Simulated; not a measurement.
# LaRuPd2, PBE: a self-consistent calculation at fixed positions

Program: an electronic-structure code (development build), plane waves with its own PAW datasets. The cell is a known structure type with other elements put in, then strained and with its atoms displaced. It was generated, and needn't be a real material.

## Input

Lengths are in Å, energies in eV and positions fractional. Keys for the starting density, mixing and convergence are left out.

```yaml
crystal:
  lattice:
    - [-0.005533, 3.303036, 3.146452]
    - [3.416884, -0.135563, 3.276482]
    - [3.324664, 3.340845, -0.043342]
  atoms:
    - { symbol: La, position: [0.454438, 0.461683, 0.552524] }
    - { symbol: Ru, position: [0.069419, 0.906531, 0.996952] }
    - { symbol: Pd, position: [0.249631, 0.19978, 0.228249] }
    - { symbol: Pd, position: [0.660595, 0.782012, 0.712889] }
kpoints:
  mp_grid: { grid: [5, 5, 5], shift: [0.5, 0.5, 0.0] }
magnetization:
  spin_polarized: false
scf:
  occupations: { method: gaussian, width: 0.0987 }
  lower_state_search: "off"
hamiltonian:
  pseudopotentials: { kind: paw }
  xc: pbe
basis:
  ecutwfc: 420
```

## Result

- Free energy: -26073.4895 eV per cell, -6518.3724 eV per atom (its zero depends on the PAW datasets)
- Energy extrapolated to zero smearing: -26073.4762 eV per cell
- Valence electrons: 63
- k-points at the start of the run: 63
- Spin: not polarised

Electrons near each atom are the smooth valence density's integral over a sphere (radii in Å: La 1.40, Ru 1.40, Pd 1.40). The spheres may overlap, only waves up to 11 Å⁻¹ are summed, and the values aren't ionic charges.

| Atom | Electrons |
|---|---|
| La 1 | 8.54 |
| Ru 2 | 15.23 |
| Pd 3 | 17.43 |
| Pd 4 | 17.65 |

Long-wave Fourier components of the smooth valence density, as its integral over the cell times exp(-iG·r), in electrons:

| h k l | d, Å | Re | Im |
|---|---|---|---|
| 0 1 0 | 3.983 | 11.2 | 5.54 |
| 0 0 1 | 3.841 | 4.92 | 1.81 |
| 1 0 0 | 3.777 | -2.14 | -8.59 |
| 1 1 1 | 3.774 | 7.44 | 1.82 |
| 1 0 1 | 3.385 | -6.82 | -15.5 |
| 0 1 1 | 3.372 | -10.5 | -0.31 |
| 1 1 0 | 3.229 | -9.09 | -4.35 |
| 1 -1 0 | 2.423 | 22.4 | -2.81 |
| 0 1 -1 | 2.399 | 26.2 | 3.11 |
| 1 2 1 | 2.362 | 22.6 | 16.0 |
| 1 1 2 | 2.356 | 23.4 | 13.0 |
| 1 0 -1 | 2.303 | 25.6 | -0.19 |
| 2 1 1 | 2.278 | 20.2 | 11.1 |
| 1 -1 1 | 2.083 | -6.26 | -8.28 |

This state isn't known to be the ground state.
